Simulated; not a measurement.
# Se4Cr2, a composed functional: a self-consistent calculation at fixed positions

Program: an electronic-structure code (development build), plane waves with its own PAW datasets. The cell is a known structure type with other elements put in, at an estimated volume. It was generated, and needn't be a real material.

## Input

Lengths are in Å, energies in eV and positions fractional. Keys for the starting density, mixing and convergence are left out.

```yaml
crystal:
  lattice:
    - [1.63951, 2.839712, 0.0]
    - [-1.63951, 2.839712, 0.0]
    - [0.0, 0.0, 12.864765]
  atoms:
    - { symbol: Se, position: [0.3333, 0.3334, 0.625] }
    - { symbol: Se, position: [0.6666, 0.6667, 0.125] }
    - { symbol: Se, position: [0.3333, 0.3334, 0.875] }
    - { symbol: Se, position: [0.6667, 0.6667, 0.375] }
    - { symbol: Cr, position: [0.3333, 0.3334, 0.25] }
    - { symbol: Cr, position: [0.6666, 0.6667, 0.75] }
kpoints:
  mp_grid: { grid: [6, 6, 2], shift: [0.0, 0.0, 0.5] }
magnetization:
  spin_polarized: false
scf:
  occupations: { method: fermi_dirac }
  lower_state_search: "off"
hamiltonian:
  pseudopotentials: { kind: paw }
  xc: { exchange: r2scan, correlation: pbe }
basis:
  ecutwfc: 500
```

## Result

- Free energy: -28677.4416 eV per cell, -4779.5736 eV per atom (its zero depends on the PAW datasets)
- Energy extrapolated to zero smearing: -28677.4335 eV per cell
- Valence electrons: 92
- k-points at the start of the run: 36
- Spin: not polarised

Electrons near each atom are the smooth valence density's integral over a sphere (radii in Å: Se 1.40, Cr 1.40). The spheres may overlap, only waves up to 11 Å⁻¹ are summed, and the values aren't ionic charges.

| Atom | Electrons |
|---|---|
| Se 1 | 15.11 |
| Se 2 | 15.11 |
| Se 3 | 15.11 |
| Se 4 | 15.11 |
| Cr 5 | 13.52 |
| Cr 6 | 13.52 |

Long-wave Fourier components of the smooth valence density, as the integral over the cell of the density times exp(-iG·r), in electrons:

| h k l | d, Å | Re | Im |
|---|---|---|---|
| 0 0 2 | 6.432 | -25.2 | 0.00 |
| 0 0 4 | 3.216 | -25.8 | 0.00 |
| 0 1 0 | 2.840 | -30.1 | 0.01 |
| 1 0 0 | 2.840 | -30.1 | -0.01 |
| 1 1 0 | 2.840 | -30.1 | 0.00 |
| 0 1 1 | 2.773 | 9.95 | 0.00 |
| 0 1 -1 | 2.773 | -9.95 | 0.00 |
| 1 0 1 | 2.773 | 9.94 | 0.00 |
| 1 0 -1 | 2.773 | -9.95 | 0.00 |
| 1 1 1 | 2.773 | -9.94 | 0.00 |
| 1 1 -1 | 2.773 | 9.95 | -0.01 |
| 0 1 2 | 2.598 | 8.39 | 0.00 |
| 0 1 -2 | 2.598 | 8.39 | 0.00 |
| 1 0 2 | 2.598 | 8.39 | 0.01 |

This state isn't known to be the ground state. Spin polarisation was switched off, and a magnetic state may lie much lower.
